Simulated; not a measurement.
# H2S2Sm2, PBE: a self-consistent calculation at fixed positions

Program: an electronic-structure code (development build), plane waves with its own PAW datasets. The cell is a known structure type with other elements put in, at an estimated volume. It was generated, and needn't be a real material.

## Input

Lengths are in Å, energies in eV and positions fractional. Keys for the starting density, mixing and convergence are left out.

```yaml
crystal:
  lattice:
    - [3.82366592, 0.0, 0.0]
    - [0.0, 3.82366592, 0.0]
    - [0.0, 0.0, 6.78914741]
  atoms:
    - { symbol: H, position: [0.75, 0.25, 0.0] }
    - { symbol: H, position: [0.25, 0.75, 0.0] }
    - { symbol: S, position: [0.25, 0.25, 0.6487] }
    - { symbol: S, position: [0.75, 0.75, 0.3513] }
    - { symbol: Sm, position: [0.25, 0.25, 0.2296], spin: 5.0 }
    - { symbol: Sm, position: [0.75, 0.75, 0.7704], spin: 5.0 }
kpoints:
  mp_grid: { grid: [5, 5, 3], shift: [0.0, 0.0, 0.0] }
magnetization:
  spin_polarized: true
scf:
  occupations: { method: fermi_dirac }
hamiltonian:
  pseudopotentials: { kind: paw }
  xc: pbe
basis:
  ecutwfc: 420
```

## Result

- Free energy: -18332.4250 eV per cell, -3055.4042 eV per atom (its zero depends on the PAW datasets)
- Energy extrapolated to zero smearing: -18332.2227 eV per cell
- Valence electrons: 46
- k-points at the start of the run: 38 (the crystal's symmetry wasn't imposed)
- Spin: collinear
- Total spin moment of the cell: about 10.1 μB

Electrons near each atom are the smooth valence density's integral over a sphere (radii in Å: H 0.66, S 1.32, Sm 1.40). The spheres may overlap, only waves up to 11 Å⁻¹ are summed, and the values aren't ionic charges. The spin moments are the program's own, from other spheres that don't overlap.

| Atom | Electrons | Spin moment, μB |
|---|---|---|
| H 1 | 0.64 | -0.05 |
| H 2 | 0.64 | -0.05 |
| S 3 | 5.40 | -0.18 |
| S 4 | 5.40 | -0.18 |
| Sm 5 | 13.67 | 5.13 |
| Sm 6 | 13.67 | 5.13 |

Long-wave Fourier components of the smooth valence density, as its integral over the cell times exp(-iG·r), in electrons:

| h k l | d, Å | Re | Im |
|---|---|---|---|
| 0 0 1 | 6.789 | -0.70 | 0.00 |
| 0 0 2 | 3.395 | -19.0 | 0.00 |
| 0 1 1 | 3.332 | -13.8 | -0.01 |
| 0 1 -1 | 3.332 | 13.8 | 0.01 |
| 1 0 1 | 3.332 | -13.8 | 0.00 |
| 1 0 -1 | 3.332 | 13.8 | 0.00 |
| 1 1 0 | 2.704 | -18.5 | -0.02 |
| 1 -1 0 | 2.704 | 18.5 | -0.02 |
| 0 1 2 | 2.538 | -7.25 | 0.00 |
| 0 1 -2 | 2.538 | 7.25 | 0.00 |
| 1 0 2 | 2.538 | -7.24 | 0.00 |
| 1 0 -2 | 2.538 | 7.24 | 0.00 |
| 1 1 1 | 2.512 | 1.62 | 0.00 |
| 1 1 -1 | 2.512 | 1.62 | 0.00 |

This state isn't known to be the ground state. An open f shell has many self-consistent states, and a run often ends in a higher one.
